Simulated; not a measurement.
# Lu2In2Hf2, r2SCAN: a self-consistent calculation at fixed positions

Program: an electronic-structure code (development build), plane waves with its own PAW datasets. The cell is a known structure type with other elements put in, at an estimated volume. It was generated, and needn't be a real material.

## Input

Lengths are in Å, energies in eV and positions fractional. Keys for the starting density, mixing and convergence are left out.

```yaml
crystal:
  lattice:
    - [3.840777, 0.0, 0.0]
    - [0.0, 3.840777, 0.0]
    - [0.0, 0.0, 8.53506]
  atoms:
    - { symbol: Lu, position: [0.0, 0.5, 0.618] }
    - { symbol: Lu, position: [0.5, 0.0, 0.382] }
    - { symbol: In, position: [0.0, 0.0, 0.0] }
    - { symbol: In, position: [0.5, 0.5, 0.0] }
    - { symbol: Hf, position: [0.0, 0.5, 0.267] }
    - { symbol: Hf, position: [0.5, 0.0, 0.733] }
kpoints:
  mp_grid: { grid: [5, 5, 2], shift: [0.0, 0.0, 0.0] }
magnetization:
  spin_polarized: false
scf:
  occupations: { method: tetrahedron }
  lower_state_search: "off"
hamiltonian:
  pseudopotentials: { kind: paw }
  xc: r2scan
basis:
  ecutwfc: 500
```

## Result

- Free energy: -72173.2506 eV per cell, -12028.8751 eV per atom (its zero depends on the PAW datasets)
- Valence electrons: 128
- k-points at the start of the run: 12
- Spin: not polarised

Electrons near each atom are the smooth valence density's integral over a sphere (radii in Å: Lu 1.40, In 1.40, Hf 1.40). The spheres may overlap, only waves up to 11 Å⁻¹ are summed, and the values aren't ionic charges.

| Atom | Electrons |
|---|---|
| Lu 1 | 23.18 |
| Lu 2 | 23.18 |
| In 3 | 11.85 |
| In 4 | 11.85 |
| Hf 5 | 24.19 |
| Hf 6 | 24.19 |

Long-wave Fourier components of the smooth valence density, as its integral over the cell times exp(-iG·r), in electrons:

| h k l | d, Å | Re | Im |
|---|---|---|---|
| 0 0 1 | 8.535 | -16.1 | 0.00 |
| 0 0 2 | 4.268 | -17.8 | 0.00 |
| 0 1 1 | 3.502 | 0.00 | 12.7 |
| 0 1 -1 | 3.502 | 0.00 | -12.7 |
| 1 0 1 | 3.502 | 0.00 | -12.7 |
| 1 0 -1 | 3.502 | 0.00 | 12.7 |
| 0 1 2 | 2.855 | 0.00 | 26.1 |
| 0 1 -2 | 2.855 | 0.00 | -26.1 |
| 1 0 2 | 2.855 | 0.00 | -26.1 |
| 1 0 -2 | 2.855 | 0.00 | 26.1 |
| 0 0 3 | 2.845 | 45.0 | 0.00 |
| 1 1 0 | 2.716 | -50.8 | 0.00 |
| 1 -1 0 | 2.716 | -50.8 | 0.00 |
| 1 1 1 | 2.588 | 39.4 | 0.00 |

This state isn't known to be the ground state.
